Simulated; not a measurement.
# Mn2Cl7Rb3Si, PBE: a self-consistent calculation at fixed positions

Program: an electronic-structure code (development build), plane waves with its own PAW datasets. The cell is a crystal's, with a point defect. It was generated, and needn't be a real material.

## Input

Lengths are in Å, energies in eV and positions fractional. Keys for the starting density, mixing and convergence are left out.

```yaml
crystal:
  lattice:
    - [-0.0008, 5.195379, -0.007686]
    - [5.29548, -0.0008, 0.050332]
    - [2.518042, 2.617034, -13.355843]
  atoms:
    - { symbol: Mn, position: [0.396265, 0.406421, 0.19839] }
    - { symbol: Mn, position: [0.596492, 0.598907, 0.796682] }
    - { symbol: Cl, position: [0.610451, 0.084048, 0.800661] }
    - { symbol: Cl, position: [0.090573, 0.604394, 0.797963] }
    - { symbol: Cl, position: [0.399814, 0.908754, 0.20107] }
    - { symbol: Cl, position: [0.89596, 0.415814, 0.20014] }
    - { symbol: Cl, position: [0.293574, 0.300154, 0.411227] }
    - { symbol: Cl, position: [0.702983, 0.700994, 0.592051] }
    - { symbol: Cl, position: [0.498765, 0.486304, 0.007087] }
    - { symbol: Rb, position: [0.006376, 0.995925, 0.000568] }
    - { symbol: Rb, position: [0.180595, 0.17791, 0.638729] }
    - { symbol: Rb, position: [0.816817, 0.831577, 0.360018] }
    - { symbol: Si, position: [0.71254, 0.359039, 0.562728] }
kpoints:
  mp_grid: { grid: [4, 4, 2], shift: [0.0, 0.5, 0.5] }
magnetization:
  spin_polarized: false
scf:
  occupations: { method: fermi_dirac }
  lower_state_search: "off"
hamiltonian:
  pseudopotentials: { kind: paw }
  xc: pbe
basis:
  ecutwfc: 420
```

## Result

- Free energy: -25798.5687 eV per cell, -1984.5053 eV per atom (its zero depends on the PAW datasets)
- Energy extrapolated to zero smearing: -25798.1499 eV per cell
- Valence electrons: 110
- k-points at the start of the run: 16
- Spin: not polarised

Electrons near each atom are the smooth valence density's integral over a sphere (radii in Å: Mn 1.40, Cl 1.28, Rb 1.40, Si 1.40). The spheres may overlap, only waves up to 11 Å⁻¹ are summed, and the values aren't ionic charges.

| Atom | Electrons |
|---|---|
| Mn 1 | 13.85 |
| Mn 2 | 13.88 |
| Cl 3 | 6.19 |
| Cl 4 | 6.19 |
| Cl 5 | 6.19 |
| Cl 6 | 6.19 |
| Cl 7 | 6.15 |
| Cl 8 | 6.42 |
| Cl 9 | 6.17 |
| Rb 10 | 7.42 |
| Rb 11 | 7.53 |
| Rb 12 | 7.46 |
| Si 13 | 3.54 |

Long-wave Fourier components of the smooth valence density, as its integral over the cell times exp(-iG·r), in electrons:

| h k l | d, Å | Re | Im |
|---|---|---|---|
| 0 0 1 | 13.375 | 6.77 | 1.25 |
| 0 0 2 | 6.688 | -24.2 | -3.41 |
| 0 1 0 | 5.213 | -18.9 | -1.58 |
| 0 1 1 | 5.175 | -15.2 | 2.01 |
| 1 0 1 | 5.103 | -18.0 | -2.39 |
| 1 0 0 | 5.097 | -17.8 | 2.24 |
| 0 1 -1 | 4.591 | 5.27 | 1.84 |
| 0 1 2 | 4.515 | 2.64 | -0.40 |
| 1 0 2 | 4.495 | 5.27 | 1.75 |
| 1 0 -1 | 4.483 | 6.44 | -2.20 |
| 0 0 3 | 4.458 | -14.1 | 0.13 |
| 0 1 -2 | 3.800 | 23.5 | -5.06 |
| 1 0 3 | 3.733 | 21.9 | 0.32 |
| 0 1 3 | 3.728 | 25.4 | 0.26 |

This state isn't known to be the ground state.
